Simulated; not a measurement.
# B2Ru3, PBE: a self-consistent calculation at fixed positions

Program: an electronic-structure code (development build), plane waves with its own PAW datasets. The cell is a crystal's, with a point defect. It was generated, and needn't be a real material.

## Input

Lengths are in Å, energies in eV and positions fractional. Keys for the starting density, mixing and convergence are left out.

```yaml
crystal:
  lattice:
    - [2.762286, 4.826631, -0.022302]
    - [-2.794722, 4.845358, 0.017428]
    - [-0.021876, -0.00155, 3.065249]
  atoms:
    - { symbol: B, position: [0.339756, 0.331851, 0.984514] }
    - { symbol: B, position: [0.648737, 0.650286, 0.973327] }
    - { symbol: Ru, position: [0.500076, 0.463661, 0.464601] }
    - { symbol: Ru, position: [0.523625, 0.938557, 0.495892] }
    - { symbol: Ru, position: [0.050898, 0.520619, 0.552365] }
kpoints:
  mp_grid: { grid: [4, 4, 6], shift: [0.0, 0.0, 0.0] }
magnetization:
  spin_polarized: false
scf:
  occupations: { method: gaussian, width: 0.0207 }
  lower_state_search: "off"
hamiltonian:
  pseudopotentials: { kind: paw }
  xc: pbe
basis:
  ecutwfc: 420
```

## Result

- Free energy: -17944.2237 eV per cell, -3588.8447 eV per atom (its zero depends on the PAW datasets)
- Energy extrapolated to zero smearing: -17944.2229 eV per cell
- Valence electrons: 54
- k-points at the start of the run: 52
- Spin: not polarised

Electrons near each atom are the smooth valence density's integral over a sphere (radii in Å: B 1.15, Ru 1.40). The spheres may overlap, only waves up to 11 Å⁻¹ are summed, and the values aren't ionic charges.

| Atom | Electrons |
|---|---|
| B 1 | 3.31 |
| B 2 | 3.04 |
| Ru 3 | 15.46 |
| Ru 4 | 15.23 |
| Ru 5 | 15.36 |

Long-wave Fourier components of the smooth valence density, as its integral over the cell times exp(-iG·r), in electrons:

| h k l | d, Å | Re | Im |
|---|---|---|---|
| 1 1 0 | 4.836 | -13.3 | 5.37 |
| 0 1 0 | 4.832 | -15.7 | 3.51 |
| 1 0 0 | 4.804 | -15.9 | -2.28 |
| 0 0 1 | 3.065 | -25.7 | 1.19 |
| 1 2 0 | 2.797 | -5.36 | -13.9 |
| 2 1 0 | 2.780 | -3.90 | 5.24 |
| 1 -1 0 | 2.778 | -5.25 | 4.48 |
| 0 1 1 | 2.602 | 6.21 | -3.69 |
| 1 0 -1 | 2.599 | 6.89 | -3.21 |
| 1 1 -1 | 2.590 | 7.18 | 0.75 |
| 1 1 1 | 2.588 | 5.75 | -7.47 |
| 0 1 -1 | 2.574 | 7.55 | -1.20 |
| 1 0 1 | 2.569 | 8.48 | 5.55 |
| 2 2 0 | 2.418 | 17.1 | 0.68 |

This state isn't known to be the ground state.
